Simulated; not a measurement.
# Sr2Se2O6, r2SCAN: a self-consistent calculation at fixed positions

Program: an electronic-structure code (development build), plane waves with its own PAW datasets. The cell is strained, with displaced atoms. It was generated, and needn't be a real material.

## Input

Lengths are in Å, energies in eV and positions fractional. Keys for the starting density, mixing and convergence are left out.

```yaml
crystal:
  lattice:
    - [6.617076, 0.029428, -0.026096]
    - [0.024522, 5.390505, -0.019459]
    - [-1.360039, -0.021081, 4.239858]
  atoms:
    - { symbol: Sr, position: [0.709181, 0.25119, 0.343524] }
    - { symbol: Sr, position: [0.295463, 0.744446, 0.654898] }
    - { symbol: Se, position: [0.152713, 0.254664, 0.060372] }
    - { symbol: Se, position: [0.847146, 0.747364, 0.937981] }
    - { symbol: O, position: [0.109658, 0.259935, 0.663677] }
    - { symbol: O, position: [0.888282, 0.740856, 0.3317] }
    - { symbol: O, position: [0.335241, 0.472635, 0.174581] }
    - { symbol: O, position: [0.676741, 0.980417, 0.823173] }
    - { symbol: O, position: [0.677185, 0.519227, 0.830467] }
    - { symbol: O, position: [0.325287, 0.012284, 0.173988] }
kpoints:
  mp_grid: { grid: [3, 4, 4], shift: [0.0, 0.5, 0.5] }
magnetization:
  spin_polarized: false
scf:
  occupations: { method: gaussian, width: 0.0415 }
  lower_state_search: "off"
hamiltonian:
  pseudopotentials: { kind: paw }
  xc: r2scan
basis:
  ecutwfc: 500
```

## Result

- Free energy: -21482.6294 eV per cell, -2148.2629 eV per atom (its zero depends on the PAW datasets)
- Energy extrapolated to zero smearing: -21482.6294 eV per cell
- Valence electrons: 88
- k-points at the start of the run: 24
- Spin: not polarised

Electrons near each atom are the smooth valence density's integral over a sphere (radii in Å: Sr 1.40, Se 1.40, O 0.95). The spheres may overlap, only waves up to 11 Å⁻¹ are summed, and the values aren't ionic charges.

| Atom | Electrons |
|---|---|
| Sr 1 | 7.98 |
| Sr 2 | 7.97 |
| Se 3 | 17.05 |
| Se 4 | 17.33 |
| O 5 | 5.79 |
| O 6 | 5.80 |
| O 7 | 5.86 |
| O 8 | 5.85 |
| O 9 | 5.88 |
| O 10 | 5.80 |

Long-wave Fourier components of the smooth valence density, as the integral over the cell of the density times exp(-iG·r), in electrons:

| h k l | d, Å | Re | Im |
|---|---|---|---|
| 1 0 0 | 6.293 | 10.2 | 0.37 |
| 0 1 0 | 5.390 | -1.54 | -0.02 |
| 0 0 1 | 4.234 | 20.6 | -0.04 |
| 1 0 -1 | 4.159 | 15.0 | -0.10 |
| 1 1 0 | 4.107 | -17.7 | -0.05 |
| 1 -1 0 | 4.081 | 16.7 | 0.21 |
| 0 1 -1 | 3.341 | 10.8 | 0.07 |
| 0 1 1 | 3.318 | -11.1 | 0.01 |
| 1 1 -1 | 3.311 | -24.4 | 0.23 |
| 1 -1 -1 | 3.275 | 25.6 | -0.32 |
| 2 0 0 | 3.146 | -24.6 | 0.74 |
| 1 0 1 | 3.097 | -2.92 | 0.45 |
| 2 0 -1 | 3.010 | -17.0 | 0.47 |
| 2 1 0 | 2.725 | -29.8 | -0.26 |

This state isn't known to be the ground state.
